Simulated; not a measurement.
# TlS2Cr, PBE0: a self-consistent calculation at fixed positions

Program: an electronic-structure code (development build), plane waves with its own PAW datasets. The cell matches entry 1530653 of the Crystallography Open Database, at 1.037 times its volume per atom.

## Input

Lengths are in Å, energies in eV and positions fractional. Keys for the starting density, mixing and convergence are left out.

```yaml
crystal:
  lattice:
    - [3.58093, 0.0, 0.0]
    - [-1.790465, 3.101179, 0.0]
    - [-1.790465, 1.033723, 7.395329]
  atoms:
    - { symbol: Tl, position: [0.1667, 0.8333, 0.5001], spin: 0.0 }
    - { symbol: S, position: [0.39, 0.61, 0.17], spin: 0.0 }
    - { symbol: Cr, position: [0.0, 0.0, 0.0], spin: 3.0 }
    - { symbol: S, position: [0.61, 0.39, 0.83], spin: 0.0 }
kpoints:
  mp_grid: { grid: [6, 6, 3], shift: [0, 0, 0] }
magnetization:
  spin_polarized: true
scf:
  occupations: { method: fermi_dirac, width: 0.0655 }
hamiltonian:
  pseudopotentials: { kind: paw }
  xc: pbe0
basis:
  ecutwfc: 420
```

## Result

- Free energy: -16630.1833 eV per cell, -4157.5458 eV per atom (its zero depends on the PAW datasets)
- Energy extrapolated to zero smearing: -16630.1833 eV per cell
- Valence electrons: 39
- k-points at the start of the run: 34
- Spin: collinear
- Total spin moment of the cell: about 3.0 μB

Electrons near each atom are the smooth valence density's integral over a sphere (radii in Å: Tl 1.40, S 1.32, Cr 1.40). The spheres may overlap, only waves up to 11 Å⁻¹ are summed, and the values aren't ionic charges. The spin moments are the program's own, from other spheres that don't overlap.

| Atom | Electrons | Spin moment, μB |
|---|---|---|
| Tl 1 | 11.16 | 0.00 |
| S 2 | 5.44 | -0.09 |
| Cr 3 | 13.33 | 2.86 |
| S 4 | 5.44 | -0.08 |

Long-wave Fourier components of the smooth valence density, as its integral over the cell times exp(-iG·r), in electrons:

| h k l | d, Å | Re | Im |
|---|---|---|---|
| 0 0 1 | 7.395 | 6.56 | 0.01 |
| 0 0 2 | 3.698 | 14.9 | -0.01 |
| 0 1 0 | 3.071 | 8.70 | 6.16 |
| 1 0 0 | 3.071 | 8.70 | -6.16 |
| 1 -1 -1 | 3.071 | 8.70 | 6.16 |
| 0 1 1 | 2.987 | 6.85 | -5.99 |
| 1 0 -1 | 2.987 | 6.85 | 5.99 |
| 1 -1 0 | 2.987 | 6.85 | -5.99 |
| 1 0 1 | 2.707 | 1.56 | 5.36 |
| 1 -1 -2 | 2.707 | 1.56 | -5.36 |
| 0 1 -1 | 2.707 | 1.56 | -5.36 |
| 0 1 2 | 2.542 | 14.6 | 4.94 |
| 1 0 -2 | 2.542 | 14.6 | -4.94 |
| 1 -1 1 | 2.542 | 14.6 | 4.94 |

This state isn't known to be the ground state. A hybrid can settle in a wrong state on a partly filled d or f shell, so these values are doubtful.
